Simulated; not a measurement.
# TlSe2Ni2, PBE: a self-consistent calculation at fixed positions

Program: an electronic-structure code (development build), plane waves with its own PAW datasets. The cell is a crystal's, with a point defect. It was generated, and needn't be a real material.

## Input

Lengths are in Å, energies in eV and positions fractional. Keys for the starting density, mixing and convergence are left out.

```yaml
crystal:
  lattice:
    - [-0.014298, 4.004872, -0.022339]
    - [3.89759, -0.014298, -0.009448]
    - [1.957942, 2.03382, -6.65406]
  atoms:
    - { symbol: Tl, position: [0.40875, 0.376268, 0.266574] }
    - { symbol: Se, position: [0.667749, 0.645646, 0.7148] }
    - { symbol: Se, position: [0.020982, 0.994444, 0.997257] }
    - { symbol: Ni, position: [0.769955, 0.227014, 0.496239] }
    - { symbol: Ni, position: [0.245291, 0.731435, 0.513598] }
kpoints:
  mp_grid: { grid: [5, 5, 3], shift: [0.5, 0.5, 0.0] }
magnetization:
  spin_polarized: false
scf:
  occupations: { method: fermi_dirac }
  lower_state_search: "off"
hamiltonian:
  pseudopotentials: { kind: paw }
  xc: pbe
basis:
  ecutwfc: 420
```

## Result

- Free energy: -34060.3935 eV per cell, -6812.0787 eV per atom (its zero depends on the PAW datasets)
- Energy extrapolated to zero smearing: -34060.3130 eV per cell
- Valence electrons: 81
- k-points at the start of the run: 38
- Spin: not polarised

Electrons near each atom are the smooth valence density's integral over a sphere (radii in Å: Tl 1.40, Se 1.40, Ni 1.38). The spheres may overlap, only waves up to 11 Å⁻¹ are summed, and the values aren't ionic charges.

| Atom | Electrons |
|---|---|
| Tl 1 | 11.40 |
| Se 2 | 14.98 |
| Se 3 | 14.67 |
| Ni 4 | 17.62 |
| Ni 5 | 17.61 |

Long-wave Fourier components of the smooth valence density, as the integral over the cell of the density times exp(-iG·r), in electrons:

| h k l | d, Å | Re | Im |
|---|---|---|---|
| 0 0 1 | 6.638 | -23.3 | 4.40 |
| 1 0 1 | 3.846 | -1.34 | -2.04 |
| 1 0 0 | 3.822 | 1.39 | 4.35 |
| 0 1 1 | 3.745 | -2.79 | -2.38 |
| 0 1 0 | 3.735 | -0.70 | 4.27 |
| 0 0 2 | 3.319 | 21.9 | -4.67 |
| 1 0 2 | 2.986 | 25.1 | -4.76 |
| 1 0 -1 | 2.953 | 21.5 | -3.62 |
| 0 1 2 | 2.932 | 29.1 | -0.32 |
| 0 1 -1 | 2.918 | 26.5 | 0.65 |
| 1 -1 0 | 2.803 | 0.91 | 0.21 |
| 1 1 1 | 2.783 | 0.22 | -6.03 |
| 1 -1 1 | 2.587 | 31.6 | -2.44 |
| 1 -1 -1 | 2.578 | 31.2 | -8.79 |

This state isn't known to be the ground state. Spin polarisation was switched off, and a magnetic state may lie much lower.
